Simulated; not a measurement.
# Zn2Cd2, a composed functional: a self-consistent calculation at fixed positions

Program: an electronic-structure code (development build), plane waves with its own PAW datasets. The cell is a known structure type with other elements put in, then strained and with its atoms displaced. It was generated, and needn't be a real material.

## Input

Lengths are in Å, energies in eV and positions fractional. Keys for the starting density, mixing and convergence are left out.

```yaml
crystal:
  lattice:
    - [0.008624, 3.488705, 3.447845]
    - [3.45212, 0.003576, 3.452893]
    - [3.456196, 3.497829, -0.0005]
  atoms:
    - { symbol: Zn, position: [0.509437, 0.510341, 0.523838] }
    - { symbol: Zn, position: [0.755081, 0.781249, 0.761357] }
    - { symbol: Cd, position: [0.992715, 0.95047, 0.022513] }
    - { symbol: Cd, position: [0.27104, 0.173293, 0.275311] }
kpoints:
  mp_grid: { grid: [5, 5, 5], shift: [0.5, 0.0, 0.5] }
magnetization:
  spin_polarized: false
scf:
  occupations: { method: fermi_dirac }
  lower_state_search: "off"
hamiltonian:
  pseudopotentials: { kind: paw }
  xc:
    exchange: { pbe: { weight: 1.0, kappa: 0.591, mu: 0.2172 } }
    correlation: pbesol
basis:
  ecutwfc: 420
```

## Result

- Free energy: -23151.8449 eV per cell, -5787.9612 eV per atom (its zero depends on the PAW datasets)
- Energy extrapolated to zero smearing: -23151.8158 eV per cell
- Valence electrons: 64
- k-points at the start of the run: 63
- Spin: not polarised

Electrons near each atom are the smooth valence density's integral over a sphere (radii in Å: Zn 1.40, Cd 1.40). The spheres may overlap, only waves up to 11 Å⁻¹ are summed, and the values aren't ionic charges.

| Atom | Electrons |
|---|---|
| Zn 1 | 11.04 |
| Zn 2 | 11.04 |
| Cd 3 | 18.74 |
| Cd 4 | 18.76 |

Long-wave Fourier components of the smooth valence density, as its integral over the cell times exp(-iG·r), in electrons:

| h k l | d, Å | Re | Im |
|---|---|---|---|
| 0 0 1 | 4.005 | 4.25 | -6.71 |
| 1 1 1 | 4.004 | 0.27 | 12.2 |
| 0 1 0 | 3.999 | 14.5 | 0.95 |
| 1 0 0 | 3.991 | 4.33 | -4.67 |
| 1 0 1 | 3.491 | 0.41 | 1.88 |
| 1 1 0 | 3.451 | 0.13 | 1.03 |
| 0 1 1 | 3.450 | 0.66 | -1.71 |
| 1 1 2 | 2.458 | 36.6 | -4.54 |
| 0 1 -1 | 2.456 | 34.3 | 11.6 |
| 2 1 1 | 2.452 | 36.5 | -1.22 |
| 1 -1 0 | 2.450 | 35.1 | -8.33 |
| 1 2 1 | 2.441 | 32.2 | 6.86 |
| 1 0 -1 | 2.438 | 37.3 | 3.39 |
| 1 0 2 | 2.104 | 6.42 | 2.32 |

This state isn't known to be the ground state.
